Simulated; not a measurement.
# Cu2Sc2O4, PBE: a self-consistent calculation at fixed positions

Program: an electronic-structure code (development build), plane waves with its own PAW datasets. The cell is a known structure type with other elements put in, then strained and with its atoms displaced. It was generated, and needn't be a real material.

## Input

Lengths are in Å, energies in eV and positions fractional. Keys for the starting density, mixing and convergence are left out.

```yaml
crystal:
  lattice:
    - [1.579878, 2.770993, 0.049742]
    - [-1.563899, 2.761767, 0.054867]
    - [-0.019537, 0.230238, 12.245161]
  atoms:
    - { symbol: Cu, position: [0.31649, 0.332924, 0.250776] }
    - { symbol: Cu, position: [0.660757, 0.65346, 0.755192] }
    - { symbol: Sc, position: [0.999675, 0.997084, 0.000869] }
    - { symbol: Sc, position: [0.004333, 0.984456, 0.501333] }
    - { symbol: O, position: [0.337453, 0.322483, 0.075652] }
    - { symbol: O, position: [0.641, 0.674891, 0.578146] }
    - { symbol: O, position: [0.319086, 0.356984, 0.417547] }
    - { symbol: O, position: [0.68504, 0.681626, 0.908542] }
kpoints:
  mp_grid: { grid: [7, 7, 2], shift: [0.0, 0.0, 0.0] }
magnetization:
  spin_polarized: false
scf:
  occupations: { method: fermi_dirac }
  lower_state_search: "off"
hamiltonian:
  pseudopotentials: { kind: paw }
  xc: pbe
basis:
  ecutwfc: 420
```

## Result

- Free energy: -19799.5157 eV per cell, -2474.9395 eV per atom (its zero depends on the PAW datasets)
- Energy extrapolated to zero smearing: -19799.5153 eV per cell
- Valence electrons: 84
- k-points at the start of the run: 50
- Spin: not polarised

Electrons near each atom are the smooth valence density's integral over a sphere (radii in Å: Cu 1.40, Sc 1.40, O 0.95). The spheres may overlap, only waves up to 11 Å⁻¹ are summed, and the values aren't ionic charges.

| Atom | Electrons |
|---|---|
| Cu 1 | 18.22 |
| Cu 2 | 18.42 |
| Sc 3 | 10.15 |
| Sc 4 | 10.26 |
| O 5 | 5.75 |
| O 6 | 5.75 |
| O 7 | 5.72 |
| O 8 | 5.72 |

Long-wave Fourier components of the smooth valence density, as its integral over the cell times exp(-iG·r), in electrons:

| h k l | d, Å | Re | Im |
|---|---|---|---|
| 0 0 1 | 12.239 | 0.37 | 0.41 |
| 0 0 2 | 6.119 | -4.97 | 1.83 |
| 0 0 3 | 4.080 | -2.00 | 0.12 |
| 0 0 4 | 3.060 | 33.6 | -3.69 |
| 1 1 0 | 2.765 | -10.8 | -0.69 |
| 1 0 0 | 2.740 | -9.78 | -1.38 |
| 0 1 0 | 2.726 | -11.4 | 0.54 |
| 1 1 1 | 2.719 | 29.5 | 2.32 |
| 1 0 1 | 2.683 | -31.0 | -0.90 |
| 1 1 -1 | 2.675 | -32.0 | -2.45 |
| 0 1 1 | 2.673 | -29.6 | -1.30 |
| 1 0 -1 | 2.665 | 31.5 | 3.06 |
| 0 1 -1 | 2.649 | 30.7 | 0.04 |
| 1 1 2 | 2.556 | 19.9 | 1.04 |

This state isn't known to be the ground state.
